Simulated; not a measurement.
# CsO8S2Au, r2SCAN: a self-consistent calculation at fixed positions

Program: an electronic-structure code (development build), plane waves with its own PAW datasets. The cell is a known structure type with other elements put in, at an estimated volume. It was generated, and needn't be a real material.

## Input

Lengths are in Å, energies in eV and positions fractional. Keys for the starting density, mixing and convergence are left out.

```yaml
crystal:
  lattice:
    - [4.222849, 0.0, 0.0]
    - [1.406128, 4.756135, 0.0]
    - [0.241263, 2.107975, 8.60445]
  atoms:
    - { symbol: Cs, position: [0.0, 0.5, 0.0] }
    - { symbol: O, position: [0.3162, 0.9632, 0.8587] }
    - { symbol: O, position: [0.6838, 0.0368, 0.1413] }
    - { symbol: O, position: [0.2174, 0.2384, 0.5861] }
    - { symbol: O, position: [0.7826, 0.7616, 0.4139] }
    - { symbol: O, position: [0.5269, 0.3747, 0.7554] }
    - { symbol: O, position: [0.4731, 0.6253, 0.2446] }
    - { symbol: S, position: [0.45, 0.1259, 0.7308] }
    - { symbol: S, position: [0.55, 0.8741, 0.2692] }
    - { symbol: O, position: [0.2464, 0.0916, 0.3104] }
    - { symbol: O, position: [0.7536, 0.9084, 0.6896] }
    - { symbol: Au, position: [0.0, 0.0, 0.5] }
kpoints:
  mp_grid: { grid: [5, 4, 2], shift: [0.0, 0.5, 0.0] }
magnetization:
  spin_polarized: false
scf:
  occupations: { method: fermi_dirac }
  lower_state_search: "off"
hamiltonian:
  pseudopotentials: { kind: paw }
  xc: r2scan
basis:
  ecutwfc: 500
```

## Result

- Free energy: -25204.7381 eV per cell, -2100.3948 eV per atom (its zero depends on the PAW datasets)
- Energy extrapolated to zero smearing: -25204.7381 eV per cell
- Valence electrons: 88
- k-points at the start of the run: 20
- Spin: not polarised

Electrons near each atom are the smooth valence density's integral over a sphere (radii in Å: Cs 1.40, O 0.95, S 1.32, Au 1.40). The spheres may overlap, only waves up to 11 Å⁻¹ are summed, and the values aren't ionic charges.

| Atom | Electrons |
|---|---|
| Cs 1 | 6.72 |
| O 2 | 6.00 |
| O 3 | 6.00 |
| O 4 | 5.93 |
| O 5 | 5.93 |
| O 6 | 5.99 |
| O 7 | 5.99 |
| S 8 | 10.24 |
| S 9 | 10.24 |
| O 10 | 5.95 |
| O 11 | 5.95 |
| Au 12 | 18.20 |

Long-wave Fourier components of the smooth valence density, as the integral over the cell of the density times exp(-iG·r), in electrons:

| h k l | d, Å | Re | Im |
|---|---|---|---|
| 0 0 1 | 8.604 | -17.7 | 0.00 |
| 0 1 0 | 4.620 | 27.3 | 0.00 |
| 0 1 1 | 4.546 | -7.45 | 0.00 |
| 0 0 2 | 4.302 | -2.62 | 0.00 |
| 1 0 0 | 4.046 | 0.42 | 0.00 |
| 1 0 -1 | 3.723 | -16.2 | 0.00 |
| 0 1 -1 | 3.718 | -25.5 | 0.00 |
| 0 1 2 | 3.605 | -3.15 | 0.00 |
| 1 0 1 | 3.603 | -10.1 | 0.00 |
| 1 1 0 | 3.594 | -4.34 | 0.00 |
| 1 1 1 | 3.505 | -14.3 | 0.00 |
| 1 1 -1 | 3.155 | 0.05 | 0.00 |
| 1 0 -2 | 3.012 | 22.9 | 0.00 |
| 1 1 2 | 2.983 | 16.4 | 0.00 |

This state isn't known to be the ground state.
